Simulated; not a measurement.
# ScPd3, PBE: a self-consistent calculation at fixed positions

Program: an electronic-structure code (development build), plane waves with its own PAW datasets. The cell is a known structure type with other elements put in, then strained and with its atoms displaced. It was generated, and needn't be a real material.

## Input

Lengths are in Å, energies in eV and positions fractional. Keys for the starting density, mixing and convergence are left out.

```yaml
crystal:
  lattice:
    - [4.113068, -0.012829, -0.006917]
    - [-0.012829, 4.150743, -0.021081]
    - [-0.006917, -0.021081, 4.152425]
  atoms:
    - { symbol: Sc, position: [0.019675, 0.954201, 0.99886] }
    - { symbol: Pd, position: [0.010359, 0.535221, 0.543161] }
    - { symbol: Pd, position: [0.512206, 0.001702, 0.487307] }
    - { symbol: Pd, position: [0.478323, 0.478858, 0.937913] }
kpoints:
  mp_grid: { grid: [5, 4, 4], shift: [0.0, 0.0, 0.0] }
magnetization:
  spin_polarized: false
scf:
  occupations: { method: fermi_dirac }
  lower_state_search: "off"
hamiltonian:
  pseudopotentials: { kind: paw }
  xc: pbe
basis:
  ecutwfc: 420
```

## Result

- Free energy: -23057.0468 eV per cell, -5764.2617 eV per atom (its zero depends on the PAW datasets)
- Energy extrapolated to zero smearing: -23057.0201 eV per cell
- Valence electrons: 65
- k-points at the start of the run: 42
- Spin: not polarised

Electrons near each atom are the smooth valence density's integral over a sphere (radii in Å: Sc 1.40, Pd 1.40). The spheres may overlap, only waves up to 11 Å⁻¹ are summed, and the values aren't ionic charges.

| Atom | Electrons |
|---|---|
| Sc 1 | 9.54 |
| Pd 2 | 17.32 |
| Pd 3 | 17.23 |
| Pd 4 | 17.30 |

Long-wave Fourier components of the smooth valence density, as its integral over the cell times exp(-iG·r), in electrons:

| h k l | d, Å | Re | Im |
|---|---|---|---|
| 0 0 1 | 4.152 | -6.85 | 8.14 |
| 0 1 0 | 4.151 | -6.20 | 3.37 |
| 1 0 0 | 4.113 | -6.25 | -2.75 |
| 0 1 -1 | 2.950 | -5.15 | 6.25 |
| 1 -1 0 | 2.931 | -5.64 | -3.49 |
| 1 0 -1 | 2.927 | -4.86 | -2.12 |
| 0 1 1 | 2.921 | -5.39 | -10.1 |
| 1 0 1 | 2.917 | -3.13 | -2.62 |
| 1 1 0 | 2.912 | -5.24 | 8.27 |
| 1 -1 1 | 2.400 | 32.0 | 0.66 |
| 1 1 -1 | 2.395 | 32.9 | -2.03 |
| 1 -1 -1 | 2.389 | 30.9 | -3.03 |
| 1 1 1 | 2.374 | 29.3 | 1.54 |
| 0 0 2 | 2.076 | 24.2 | 2.77 |

This state isn't known to be the ground state.
